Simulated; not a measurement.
# V2, PBE: a self-consistent calculation at fixed positions

Program: an electronic-structure code (development build), plane waves with its own PAW datasets. The system is an isolated atom, molecule or cluster in a periodic box.

## Input

Lengths are in Å, energies in eV and positions fractional. Keys for the starting density, mixing and convergence are left out.

```yaml
crystal:
  lattice:
    - [7.761049, 0.0, 0.0]
    - [0.0, 9.539684, 0.0]
    - [0.0, 0.0, 9.92464]
  atoms:
    - { symbol: V, position: [0.192531, 0.330205, 0.701875] }
    - { symbol: V, position: [0.073338, 0.551256, 0.374394] }
kpoints:
  mp_grid: { grid: [1, 1, 1], shift: [0.0, 0.0, 0.0] }
magnetization:
  spin_polarized: false
scf:
  occupations: { method: fermi_dirac }
  lower_state_search: "off"
hamiltonian:
  pseudopotentials: { kind: paw }
  xc: pbe
basis:
  ecutwfc: 420
```

## Result

- Free energy: -5810.3089 eV per cell, -2905.1544 eV per atom (its zero depends on the PAW datasets)
- Energy extrapolated to zero smearing: -5809.6718 eV per cell
- Valence electrons: 26
- k-points at the start of the run: 1
- Spin: not polarised

Electrons near each atom are the smooth valence density's integral over a sphere (radii in Å: V 1.40). The spheres may overlap, only waves up to 11 Å⁻¹ are summed, and the values aren't ionic charges.

| Atom | Electrons |
|---|---|
| V 1 | 11.45 |
| V 2 | 11.45 |

Long-wave Fourier components of the smooth valence density, as its integral over the cell times exp(-iG·r), in electrons:

| h k l | d, Å | Re | Im |
|---|---|---|---|
| 0 0 1 | 9.925 | -12.4 | 3.04 |
| 0 1 0 | 9.540 | -17.5 | -6.85 |
| 1 0 0 | 7.761 | 14.8 | -16.3 |
| 0 1 1 | 6.878 | 21.7 | 2.90 |
| 0 1 -1 | 6.878 | -2.72 | -1.91 |
| 1 0 1 | 6.114 | -1.87 | 3.46 |
| 1 0 -1 | 6.114 | -14.8 | 10.1 |
| 1 1 0 | 6.020 | -19.1 | 9.52 |
| 1 -1 0 | 6.020 | -3.88 | 10.2 |
| 1 1 1 | 5.147 | 12.5 | -10.6 |
| 1 1 -1 | 5.147 | 4.74 | -1.08 |
| 1 -1 1 | 5.147 | -1.31 | 10.5 |
| 1 -1 -1 | 5.147 | 12.2 | -17.7 |
| 0 0 2 | 4.962 | -8.70 | 4.52 |

This state isn't known to be the ground state.
